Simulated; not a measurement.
# Er4Bi4, r2SCAN: a self-consistent calculation at fixed positions

Program: an electronic-structure code (development build), plane waves with its own PAW datasets. The cell is a slab in vacuum. It was generated, and needn't be a real material.

## Input

Lengths are in Å, energies in eV and positions fractional. Keys for the starting density, mixing and convergence are left out.

```yaml
crystal:
  lattice:
    - [4.51363, 0.0, 0.0]
    - [-2.246219, 3.940817, 0.0]
    - [0.0, 0.0, 27.847888]
  atoms:
    - { symbol: Er, position: [0.771939, 0.271959, 0.107164] }
    - { symbol: Er, position: [0.397197, 0.547476, 0.233776] }
    - { symbol: Er, position: [0.090494, 0.880134, 0.364602] }
    - { symbol: Er, position: [0.71771, 0.142179, 0.499957] }
    - { symbol: Bi, position: [0.398269, 0.508738, 0.037357] }
    - { symbol: Bi, position: [0.104897, 0.917761, 0.170574] }
    - { symbol: Bi, position: [0.769433, 0.222358, 0.303119] }
    - { symbol: Bi, position: [0.435424, 0.55085, 0.439354] }
kpoints:
  mp_grid: { grid: [5, 5, 1], shift: [0.0, 0.5, 0.0] }
magnetization:
  spin_polarized: false
scf:
  occupations: { method: gaussian, width: 0.1068 }
  lower_state_search: standard
hamiltonian:
  pseudopotentials: { kind: paw }
  xc: r2scan
basis:
  ecutwfc: 500
```

## Result

- Free energy: -98034.6585 eV per cell, -12254.3323 eV per atom (its zero depends on the PAW datasets)
- Energy extrapolated to zero smearing: -98034.3741 eV per cell
- Valence electrons: 148
- k-points at the start of the run: 13
- Spin: not polarised

Electrons near each atom are the smooth valence density's integral over a sphere (radii in Å: Er 1.40, Bi 1.40). The spheres may overlap, only waves up to 11 Å⁻¹ are summed, and the values aren't ionic charges.

| Atom | Electrons |
|---|---|
| Er 1 | 19.90 |
| Er 2 | 19.88 |
| Er 3 | 19.87 |
| Er 4 | 19.94 |
| Bi 5 | 12.79 |
| Bi 6 | 13.09 |
| Bi 7 | 13.08 |
| Bi 8 | 13.06 |

Long-wave Fourier components of the smooth valence density, as its integral over the cell times exp(-iG·r), in electrons:

| h k l | d, Å | Re | Im |
|---|---|---|---|
| 0 0 1 | 27.848 | -14.0 | -87.9 |
| 0 0 2 | 13.924 | 6.57 | -3.59 |
| 0 0 3 | 9.283 | -16.1 | -23.7 |
| 0 0 4 | 6.962 | 7.06 | -3.86 |
| 0 0 5 | 5.570 | -16.0 | -7.33 |
| 0 0 6 | 4.641 | 9.40 | -6.37 |
| 0 0 7 | 3.978 | -24.7 | 3.26 |
| 0 1 0 | 3.941 | -4.84 | -14.5 |
| 1 0 0 | 3.921 | -8.47 | 7.71 |
| 1 -1 0 | 3.912 | -8.13 | 11.7 |
| 0 1 1 | 3.902 | -19.7 | 0.93 |
| 0 1 -1 | 3.902 | -18.4 | -8.39 |
| 1 0 1 | 3.883 | -6.40 | -8.45 |
| 1 0 -1 | 3.883 | 4.08 | -5.23 |

This state isn't known to be the ground state.
